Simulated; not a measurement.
# WCu2S4, PBE: a self-consistent calculation at fixed positions

Program: an electronic-structure code (development build), plane waves with its own PAW datasets. The cell matches entry 7117863 of the Crystallography Open Database, at 0.993 times its volume per atom.

## Input

Lengths are in Å, energies in eV and positions fractional. Keys for the starting density, mixing and convergence are left out.

```yaml
crystal:
  lattice:
    - [0.0, 5.431003, 0.0]
    - [5.431003, 0.0, 0.0]
    - [2.715501, 2.715501, -5.022072]
  atoms:
    - { symbol: W, position: [0.0, 0.0, 0.0] }
    - { symbol: Cu, position: [0.0, 0.5, 0.0] }
    - { symbol: Cu, position: [0.5, 0.0, 0.0] }
    - { symbol: S, position: [0.357, 0.357, 0.7622] }
    - { symbol: S, position: [0.643, 0.1192, 0.2378] }
    - { symbol: S, position: [0.8808, 0.8808, 0.7622] }
    - { symbol: S, position: [0.1192, 0.643, 0.2378] }
kpoints:
  mp_grid: { grid: [4, 4, 4], shift: [0.0, 0.0, 0.0] }
magnetization:
  spin_polarized: false
scf:
  occupations: { method: fermi_dirac }
  lower_state_search: "off"
hamiltonian:
  pseudopotentials: { kind: paw }
  xc: pbe
basis:
  ecutwfc: 420
```

## Result

- Free energy: -27246.2942 eV per cell, -3892.3277 eV per atom (its zero depends on the PAW datasets)
- Energy extrapolated to zero smearing: -27246.2940 eV per cell
- Valence electrons: 76
- k-points at the start of the run: 13
- Spin: not polarised

Electrons near each atom are the smooth valence density's integral over a sphere (radii in Å: W 1.40, Cu 1.40, S 1.32). The spheres may overlap, only waves up to 11 Å⁻¹ are summed, and the values aren't ionic charges.

| Atom | Electrons |
|---|---|
| W 1 | 13.15 |
| Cu 2 | 18.98 |
| Cu 3 | 18.98 |
| S 4 | 5.58 |
| S 5 | 5.58 |
| S 6 | 5.58 |
| S 7 | 5.58 |

Long-wave Fourier components of the smooth valence density, as its integral over the cell times exp(-iG·r), in electrons:

| h k l | d, Å | Re | Im |
|---|---|---|---|
| 0 0 1 | 5.022 | 46.2 | 0.00 |
| 0 1 0 | 4.777 | 11.5 | 0.00 |
| 0 1 1 | 4.777 | 11.5 | 0.00 |
| 1 0 0 | 4.777 | 11.5 | 0.00 |
| 1 0 1 | 4.777 | 11.5 | 0.00 |
| 1 -1 0 | 3.840 | -22.6 | 0.00 |
| 1 1 1 | 3.840 | -22.6 | 0.00 |
| 1 1 2 | 3.051 | -21.9 | -10.7 |
| 1 -1 1 | 3.051 | -21.9 | 10.7 |
| 1 -1 -1 | 3.051 | -21.9 | -10.7 |
| 1 1 0 | 3.051 | -21.9 | 10.7 |
| 0 1 2 | 2.850 | 6.38 | 0.00 |
| 0 1 -1 | 2.850 | 6.38 | 0.00 |
| 1 0 2 | 2.850 | 6.38 | 0.00 |

This state isn't known to be the ground state.
